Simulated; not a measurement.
# H3Cl4, PBE: a self-consistent calculation at fixed positions

Program: an electronic-structure code (development build), plane waves with its own PAW datasets. The cell is a crystal's, with a point defect. It was generated, and needn't be a real material.

## Input

Lengths are in Å, energies in eV and positions fractional. Keys for the starting density, mixing and convergence are left out.

```yaml
crystal:
  lattice:
    - [-5.086942, -0.030466, 5.89012]
    - [-0.017856, -5.391918, 0.012612]
    - [2.518664, 0.00156, 2.923541]
  atoms:
    - { symbol: H, position: [0.463993, 0.828995, 0.072981] }
    - { symbol: H, position: [0.964174, 0.835412, 0.078958] }
    - { symbol: H, position: [0.543986, 0.333379, 0.918898] }
    - { symbol: Cl, position: [0.377065, 0.003405, 0.25209] }
    - { symbol: Cl, position: [0.873161, 0.993299, 0.250699] }
    - { symbol: Cl, position: [0.124265, 0.505769, 0.741993] }
    - { symbol: Cl, position: [0.625236, 0.505576, 0.748863] }
kpoints:
  mp_grid: { grid: [3, 4, 5], shift: [0.5, 0.5, 0.5] }
magnetization:
  spin_polarized: false
scf:
  occupations: { method: fermi_dirac }
  lower_state_search: "off"
hamiltonian:
  pseudopotentials: { kind: paw }
  xc: pbe
basis:
  ecutwfc: 420
```

## Result

- Free energy: -4367.1824 eV per cell, -623.8832 eV per atom (its zero depends on the PAW datasets)
- Energy extrapolated to zero smearing: -4367.0683 eV per cell
- Valence electrons: 31
- k-points at the start of the run: 30
- Spin: not polarised

Electrons near each atom are the smooth valence density's integral over a sphere (radii in Å: H 0.66, Cl 1.28). The spheres may overlap, only waves up to 11 Å⁻¹ are summed, and the values aren't ionic charges.

| Atom | Electrons |
|---|---|
| H 1 | 0.76 |
| H 2 | 0.84 |
| H 3 | 0.80 |
| Cl 4 | 6.31 |
| Cl 5 | 6.35 |
| Cl 6 | 5.90 |
| Cl 7 | 6.35 |

Long-wave Fourier components of the smooth valence density, as its integral over the cell times exp(-iG·r), in electrons:

| h k l | d, Å | Re | Im |
|---|---|---|---|
| 1 0 0 | 7.698 | -0.88 | 0.36 |
| 0 1 0 | 5.392 | 0.39 | 1.20 |
| 1 1 0 | 4.433 | 0.27 | 0.72 |
| 1 -1 0 | 4.400 | 0.32 | -0.84 |
| 2 0 0 | 3.849 | 1.83 | 0.28 |
| 0 0 1 | 3.817 | 1.44 | -0.31 |
| 1 0 1 | 3.639 | -0.64 | 0.10 |
| 1 0 -1 | 3.236 | -0.56 | 0.58 |
| 2 1 0 | 3.145 | -0.30 | 15.6 |
| 2 -1 0 | 3.121 | 0.88 | 14.6 |
| 0 1 -1 | 3.118 | -0.16 | 15.4 |
| 0 1 1 | 3.112 | 1.01 | -14.6 |
| 1 1 1 | 3.019 | 0.53 | 0.66 |
| 1 -1 1 | 3.014 | 0.52 | -0.58 |

This state isn't known to be the ground state.
